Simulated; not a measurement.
# Ce2Si2Os2, a composed functional: a self-consistent calculation at fixed positions

Program: an electronic-structure code (development build), plane waves with its own PAW datasets. The cell is strained, with displaced atoms. It was generated, and needn't be a real material.

## Input

Lengths are in Å, energies in eV and positions fractional. Keys for the starting density, mixing and convergence are left out.

```yaml
crystal:
  lattice:
    - [4.08386, -0.085774, 0.045698]
    - [-0.085774, 3.996209, 0.043953]
    - [0.076288, 0.073375, 6.840575]
  atoms:
    - { symbol: Ce, position: [0.255358, 0.234275, 0.686016] }
    - { symbol: Ce, position: [0.789142, 0.735253, 0.302491] }
    - { symbol: Si, position: [0.240284, 0.247929, 0.187215] }
    - { symbol: Si, position: [0.748395, 0.77399, 0.789431] }
    - { symbol: Os, position: [0.728925, 0.2501, 0.997501] }
    - { symbol: Os, position: [0.224903, 0.776149, 0.989056] }
kpoints:
  mp_grid: { grid: [3, 3, 2], shift: [0, 0, 0] }
magnetization:
  spin_polarized: false
scf:
  occupations: { method: fermi_dirac }
hamiltonian:
  pseudopotentials: { kind: paw }
  xc: { exchange: pbe, correlation: pbe, exx: { coeff: 0.389 } }
basis:
  ecutwfc: 420
```

## Result

The hybrid ran on the mesh above. Its free energy and density were then corrected to a 5×5×3 mesh, by adding the change that a PBE run showed between the two meshes.

- Free energy: -37199.5274 eV per cell, -6199.9212 eV per atom (its zero depends on the PAW datasets)
- Valence electrons: 64
- k-points at the start of the run: 10
- Spin: not polarised

Electrons near each atom are the smooth valence density's integral over a sphere (radii in Å: Ce 1.40, Si 1.40, Os 1.40). The spheres may overlap, only waves up to 11 Å⁻¹ are summed, and the values aren't ionic charges.

| Atom | Electrons |
|---|---|
| Ce 1 | 9.41 |
| Ce 2 | 9.40 |
| Si 3 | 4.13 |
| Si 4 | 4.02 |
| Os 5 | 15.35 |
| Os 6 | 15.39 |

Long-wave Fourier components of the smooth valence density, as its integral over the cell times exp(-iG·r), in electrons:

| h k l | d, Å | Re | Im |
|---|---|---|---|
| 0 0 1 | 6.838 | 23.7 | 1.10 |
| 1 0 0 | 4.080 | 1.88 | -0.16 |
| 0 1 0 | 3.993 | 2.32 | -0.18 |
| 1 0 1 | 3.540 | 7.94 | -1.26 |
| 0 1 1 | 3.482 | 8.61 | 1.33 |
| 1 0 -1 | 3.469 | -7.93 | 1.79 |
| 0 0 2 | 3.419 | 9.54 | 0.75 |
| 0 1 -1 | 3.415 | -5.04 | -1.34 |
| 1 -1 0 | 2.917 | -7.22 | -5.73 |
| 1 1 0 | 2.795 | 7.53 | 1.46 |
| 1 -1 1 | 2.683 | -18.0 | -3.68 |
| 1 -1 -1 | 2.683 | -16.9 | -2.57 |
| 1 0 2 | 2.651 | -4.68 | 0.43 |
| 0 1 2 | 2.626 | -4.61 | -0.77 |

This state isn't known to be the ground state.
